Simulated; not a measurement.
# Sn3Rh3Dy3, a composed functional: a self-consistent calculation at fixed positions

Program: an electronic-structure code (development build), plane waves with its own PAW datasets. The cell is a known structure type with other elements put in, at an estimated volume. It was generated, and needn't be a real material.

## Input

Lengths are in Å, energies in eV and positions fractional. Keys for the starting density, mixing and convergence are left out.

```yaml
crystal:
  lattice:
    - [7.673243, 0.0, 0.0]
    - [-3.836622, 6.645224, 0.0]
    - [0.0, 0.0, 3.790886]
  atoms:
    - { symbol: Sn, position: [0.2642, 0.0, 0.5] }
    - { symbol: Sn, position: [0.7358, 0.7358, 0.5] }
    - { symbol: Sn, position: [0.0, 0.2642, 0.5] }
    - { symbol: Rh, position: [0.6667, 0.3333, 0.5] }
    - { symbol: Rh, position: [0.3333, 0.6667, 0.5] }
    - { symbol: Dy, position: [0.59722, 0.0, 0.0] }
    - { symbol: Dy, position: [0.40278, 0.40278, 0.0] }
    - { symbol: Dy, position: [0.0, 0.59722, 0.0] }
    - { symbol: Rh, position: [0.0, 0.0, 0.0] }
kpoints:
  mp_grid: { grid: [3, 3, 5], shift: [0.0, 0.0, 0.5] }
magnetization:
  spin_polarized: false
scf:
  occupations: { method: fermi_dirac }
  lower_state_search: "off"
hamiltonian:
  pseudopotentials: { kind: paw }
  xc:
    exchange: { pbe: { weight: 1.0, kappa: 1.22, mu: 0.2299 } }
    correlation: lda
basis:
  ecutwfc: 420
```

## Result

- Free energy: -69792.2645 eV per cell, -7754.6961 eV per atom (its zero depends on the PAW datasets)
- Energy extrapolated to zero smearing: -69791.3397 eV per cell
- Valence electrons: 153
- k-points at the start of the run: 12
- Spin: not polarised

Electrons near each atom are the smooth valence density's integral over a sphere (radii in Å: Sn 1.40, Rh 1.40, Dy 1.40). The spheres may overlap, only waves up to 11 Å⁻¹ are summed, and the values aren't ionic charges.

| Atom | Electrons |
|---|---|
| Sn 1 | 12.40 |
| Sn 2 | 12.40 |
| Sn 3 | 12.40 |
| Rh 4 | 16.31 |
| Rh 5 | 16.31 |
| Dy 6 | 17.96 |
| Dy 7 | 17.96 |
| Dy 8 | 17.96 |
| Rh 9 | 16.39 |

Long-wave Fourier components of the smooth valence density, as its integral over the cell times exp(-iG·r), in electrons:

| h k l | d, Å | Re | Im |
|---|---|---|---|
| 1 -1 0 | 6.645 | -1.32 | 0.00 |
| 1 0 0 | 6.645 | -1.30 | 0.00 |
| 0 1 0 | 6.645 | -1.30 | 0.00 |
| 2 -1 0 | 3.837 | 7.88 | -9.48 |
| 1 -2 0 | 3.837 | 7.88 | 9.48 |
| 1 1 0 | 3.837 | 7.88 | 9.48 |
| 0 0 1 | 3.791 | 1.92 | 0.00 |
| 2 -2 0 | 3.323 | 14.3 | 0.00 |
| 2 0 0 | 3.323 | 14.2 | 0.00 |
| 0 2 0 | 3.323 | 14.2 | 0.00 |
| 1 -1 1 | 3.293 | 7.45 | 0.00 |
| 1 -1 -1 | 3.293 | 7.45 | 0.00 |
| 1 0 1 | 3.293 | 7.43 | 0.00 |
| 1 0 -1 | 3.293 | 7.43 | 0.00 |

A later search on this cell and these settings reached a state 9.5 meV per atom lower, so the state above isn't the ground state.
